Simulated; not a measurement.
# Ag2Si2N, a composed functional: a self-consistent calculation at fixed positions

Program: an electronic-structure code (development build), plane waves with its own PAW datasets. The cell is a known structure type with other elements put in, at an estimated volume. It was generated, and needn't be a real material.

## Input

Lengths are in Å, energies in eV and positions fractional. Keys for the starting density, mixing and convergence are left out.

```yaml
crystal:
  lattice:
    - [0.0, 3.963595, 0.0]
    - [3.963595, 0.0, 0.0]
    - [1.981798, 1.981798, -4.909506]
  atoms:
    - { symbol: Ag, position: [0.75, 0.25, 0.5] }
    - { symbol: Ag, position: [0.25, 0.75, 0.5] }
    - { symbol: Si, position: [0.378, 0.378, 0.244] }
    - { symbol: Si, position: [0.622, 0.622, 0.756] }
    - { symbol: "N", position: [0.0, 0.0, 0.0] }
kpoints:
  mp_grid: { grid: [3, 3, 3], shift: [0, 0, 0] }
magnetization:
  spin_polarized: false
scf:
  occupations: { method: fermi_dirac }
hamiltonian:
  pseudopotentials: { kind: paw }
  xc: { exchange: pbe, correlation: pbe, exx: { coeff: 0.225 } }
basis:
  ecutwfc: 420
```

## Result

The hybrid ran on the mesh above. Its free energy and density were then corrected to a 5×5×4 mesh, by adding the change that a PBE run showed between the two meshes.

- Free energy: -16833.4052 eV per cell, -3366.6810 eV per atom (its zero depends on the PAW datasets)
- Valence electrons: 51
- k-points at the start of the run: 6
- Spin: not polarised

Electrons near each atom are the smooth valence density's integral over a sphere (radii in Å: Ag 1.40, Si 1.40, N 1.02). The spheres may overlap, only waves up to 11 Å⁻¹ are summed, and the values aren't ionic charges.

| Atom | Electrons |
|---|---|
| Ag 1 | 18.60 |
| Ag 2 | 18.60 |
| Si 3 | 3.66 |
| Si 4 | 3.66 |
| N 5 | 4.22 |

Long-wave Fourier components of the smooth valence density, as its integral over the cell times exp(-iG·r), in electrons:

| h k l | d, Å | Re | Im |
|---|---|---|---|
| 0 0 1 | 4.910 | -27.5 | 0.00 |
| 0 1 0 | 3.675 | 1.51 | 0.00 |
| 0 1 1 | 3.675 | 1.52 | 0.00 |
| 1 0 0 | 3.675 | 1.51 | 0.00 |
| 1 0 1 | 3.675 | 1.52 | 0.00 |
| 1 1 1 | 2.803 | -19.1 | 0.00 |
| 1 -1 0 | 2.803 | -19.1 | 0.00 |
| 0 1 2 | 2.524 | 3.40 | 0.00 |
| 0 1 -1 | 2.524 | 3.40 | 0.00 |
| 1 0 2 | 2.524 | 3.40 | 0.00 |
| 1 0 -1 | 2.524 | 3.40 | 0.00 |
| 0 0 2 | 2.455 | 23.1 | 0.00 |
| 1 1 0 | 2.434 | 23.6 | 0.00 |
| 1 1 2 | 2.434 | 23.6 | 0.00 |

This state isn't known to be the ground state.
